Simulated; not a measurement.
# YSi2, PBE: a self-consistent calculation at fixed positions

Program: an electronic-structure code (development build), plane waves with its own PAW datasets. The cell is strained, with displaced atoms. It was generated, and needn't be a real material.

## Input

Lengths are in Å, energies in eV and positions fractional. Keys for the starting density, mixing and convergence are left out.

```yaml
crystal:
  lattice:
    - [3.972066, 0.029324, -0.041324]
    - [-1.960637, 3.291015, 0.026497]
    - [-0.044669, 0.007283, 4.121657]
  atoms:
    - { symbol: "Y", position: [0.991925, 0.951206, 0.010728] }
    - { symbol: Si, position: [0.307165, 0.665755, 0.535533] }
    - { symbol: Si, position: [0.687764, 0.364041, 0.490693] }
kpoints:
  mp_grid: { grid: [5, 5, 5], shift: [0.5, 0.0, 0.5] }
magnetization:
  spin_polarized: false
scf:
  occupations: { method: fermi_dirac }
  lower_state_search: "off"
hamiltonian:
  pseudopotentials: { kind: paw }
  xc: pbe
basis:
  ecutwfc: 420
```

## Result

- Free energy: -5121.4106 eV per cell, -1707.1369 eV per atom (its zero depends on the PAW datasets)
- Energy extrapolated to zero smearing: -5121.3825 eV per cell
- Valence electrons: 19
- k-points at the start of the run: 63
- Spin: not polarised

Electrons near each atom are the smooth valence density's integral over a sphere (radii in Å: Y 1.40, Si 1.40). The spheres may overlap, only waves up to 11 Å⁻¹ are summed, and the values aren't ionic charges.

| Atom | Electrons |
|---|---|
| Y 1 | 9.02 |
| Si 2 | 3.87 |
| Si 3 | 3.88 |

Long-wave Fourier components of the smooth valence density, as its integral over the cell times exp(-iG·r), in electrons:

| h k l | d, Å | Re | Im |
|---|---|---|---|
| 0 0 1 | 4.121 | 3.00 | -0.14 |
| 1 0 0 | 3.427 | 4.98 | 0.29 |
| 1 -1 0 | 3.382 | 4.18 | -1.73 |
| 0 1 0 | 3.305 | 3.89 | 1.96 |
| 1 0 -1 | 2.656 | 4.73 | 0.55 |
| 1 -1 -1 | 2.640 | 5.32 | -0.64 |
| 1 0 1 | 2.614 | 5.02 | -0.12 |
| 1 -1 1 | 2.589 | 4.63 | -1.35 |
| 0 1 1 | 2.583 | 4.77 | 0.91 |
| 0 1 -1 | 2.574 | 4.89 | 1.54 |
| 0 0 2 | 2.061 | 3.07 | -0.42 |
| 2 -1 0 | 1.986 | 2.77 | -0.56 |
| 1 1 0 | 1.939 | 2.40 | 0.92 |
| 1 -2 0 | 1.915 | 2.08 | -1.37 |

This state isn't known to be the ground state.
